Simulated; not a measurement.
# Y4F12, r2SCAN: a self-consistent calculation at fixed positions

Program: an electronic-structure code (development build), plane waves with its own PAW datasets. The cell matches entry 4124705 of the Crystallography Open Database, at 0.988 times its volume per atom.

## Input

Lengths are in Å, energies in eV and positions fractional. Keys for the starting density, mixing and convergence are left out.

```yaml
crystal:
  lattice:
    - [6.327857, 0.0, 0.0]
    - [0.0, 6.82289, 0.0]
    - [0.0, 0.0, 4.375614]
  atoms:
    - { symbol: "Y", position: [0.366, 0.25, 0.059] }
    - { symbol: "Y", position: [0.134, 0.75, 0.559] }
    - { symbol: "Y", position: [0.866, 0.25, 0.441] }
    - { symbol: "Y", position: [0.634, 0.75, 0.941] }
    - { symbol: F, position: [0.165, 0.06, 0.363] }
    - { symbol: F, position: [0.335, 0.94, 0.863] }
    - { symbol: F, position: [0.665, 0.44, 0.137] }
    - { symbol: F, position: [0.835, 0.56, 0.637] }
    - { symbol: F, position: [0.835, 0.94, 0.637] }
    - { symbol: F, position: [0.665, 0.06, 0.137] }
    - { symbol: F, position: [0.335, 0.56, 0.863] }
    - { symbol: F, position: [0.165, 0.44, 0.363] }
    - { symbol: F, position: [0.528, 0.25, 0.601] }
    - { symbol: F, position: [0.972, 0.75, 0.101] }
    - { symbol: F, position: [0.028, 0.25, 0.899] }
    - { symbol: F, position: [0.472, 0.75, 0.399] }
kpoints:
  mp_grid: { grid: [3, 3, 4], shift: [0.0, 0.5, 0.0] }
magnetization:
  spin_polarized: false
scf:
  occupations: { method: fermi_dirac }
  lower_state_search: "off"
hamiltonian:
  pseudopotentials: { kind: paw }
  xc: r2scan
total_charge: -1
basis:
  ecutwfc: 500
```

## Result

- Free energy: -25179.1037 eV per cell, -1573.6940 eV per atom (its zero depends on the PAW datasets)
- Energy extrapolated to zero smearing: -25178.9956 eV per cell
- Valence electrons: 129
- k-points at the start of the run: 12
- Spin: not polarised

Electrons near each atom are the smooth valence density's integral over a sphere (radii in Å: Y 1.40, F 0.96). The spheres may overlap, only waves up to 11 Å⁻¹ are summed, and the values aren't ionic charges.

| Atom | Electrons |
|---|---|
| Y 1 | 9.00 |
| Y 2 | 9.00 |
| Y 3 | 9.00 |
| Y 4 | 9.00 |
| F 5 | 6.81 |
| F 6 | 6.81 |
| F 7 | 6.81 |
| F 8 | 6.81 |
| F 9 | 6.81 |
| F 10 | 6.81 |
| F 11 | 6.81 |
| F 12 | 6.81 |
| F 13 | 6.79 |
| F 14 | 6.79 |
| F 15 | 6.79 |
| F 16 | 6.79 |

Long-wave Fourier components of the smooth valence density, as its integral over the cell times exp(-iG·r), in electrons:

| h k l | d, Å | Re | Im |
|---|---|---|---|
| 0 1 1 | 3.683 | -8.36 | 0.00 |
| 0 1 -1 | 3.683 | 8.36 | 0.00 |
| 1 0 1 | 3.599 | -12.4 | 0.00 |
| 1 0 -1 | 3.599 | -12.4 | 0.00 |
| 0 2 0 | 3.411 | -13.3 | 0.00 |
| 1 1 1 | 3.183 | -9.34 | 0.00 |
| 1 1 -1 | 3.183 | -9.34 | 0.00 |
| 1 -1 1 | 3.183 | 9.34 | 0.00 |
| 1 -1 -1 | 3.183 | 9.34 | 0.00 |
| 2 0 0 | 3.164 | -3.04 | 0.00 |
| 2 1 0 | 2.870 | -1.53 | 0.00 |
| 2 -1 0 | 2.870 | 1.53 | 0.00 |
| 2 0 1 | 2.564 | -16.4 | 0.00 |
| 2 0 -1 | 2.564 | 16.4 | 0.00 |

This state isn't known to be the ground state.
